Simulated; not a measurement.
# YRh3B, r2SCAN: a self-consistent calculation at fixed positions

Program: an electronic-structure code (development build), plane waves with its own PAW datasets. The cell is a known structure type with other elements put in, at an estimated volume. It was generated, and needn't be a real material.

## Input

Lengths are in Å, energies in eV and positions fractional. Keys for the starting density, mixing and convergence are left out.

```yaml
crystal:
  lattice:
    - [4.223103, 0.0, 0.0]
    - [0.0, 4.223103, 0.0]
    - [0.0, 0.0, 4.223103]
  atoms:
    - { symbol: "Y", position: [0.0, 0.0, 0.0] }
    - { symbol: Rh, position: [0.0, 0.5, 0.5] }
    - { symbol: Rh, position: [0.5, 0.0, 0.5] }
    - { symbol: Rh, position: [0.5, 0.5, 0.0] }
    - { symbol: B, position: [0.5, 0.5, 0.5] }
kpoints:
  mp_grid: { grid: [4, 4, 4], shift: [0.5, 0.5, 0.5] }
magnetization:
  spin_polarized: false
scf:
  occupations: { method: fermi_dirac }
  lower_state_search: "off"
hamiltonian:
  pseudopotentials: { kind: paw }
  xc: r2scan
basis:
  ecutwfc: 500
```

## Result

- Free energy: -23266.2651 eV per cell, -4653.2530 eV per atom (its zero depends on the PAW datasets)
- Energy extrapolated to zero smearing: -23266.2140 eV per cell
- Valence electrons: 65
- k-points at the start of the run: 4
- Spin: not polarised

Electrons near each atom are the smooth valence density's integral over a sphere (radii in Å: Y 1.40, Rh 1.40, B 1.15). The spheres may overlap, only waves up to 11 Å⁻¹ are summed, and the values aren't ionic charges.

| Atom | Electrons |
|---|---|
| Y 1 | 8.91 |
| Rh 2 | 16.45 |
| Rh 3 | 16.45 |
| Rh 4 | 16.45 |
| B 5 | 3.32 |

Long-wave Fourier components of the smooth valence density, as its integral over the cell times exp(-iG·r), in electrons:

| h k l | d, Å | Re | Im |
|---|---|---|---|
| 0 0 1 | 4.223 | -8.10 | 0.00 |
| 0 1 0 | 4.223 | -8.10 | 0.00 |
| 1 0 0 | 4.223 | -8.10 | 0.00 |
| 0 1 1 | 2.986 | -4.20 | 0.00 |
| 0 1 -1 | 2.986 | -4.20 | 0.00 |
| 1 0 1 | 2.986 | -4.20 | 0.00 |
| 1 0 -1 | 2.986 | -4.20 | 0.00 |
| 1 1 0 | 2.986 | -4.20 | 0.00 |
| 1 -1 0 | 2.986 | -4.20 | 0.00 |
| 1 1 1 | 2.438 | 29.2 | 0.00 |
| 1 1 -1 | 2.438 | 29.2 | 0.00 |
| 1 -1 1 | 2.438 | 29.2 | 0.00 |
| 1 -1 -1 | 2.438 | 29.2 | 0.00 |
| 0 0 2 | 2.112 | 25.3 | 0.00 |

This state isn't known to be the ground state.
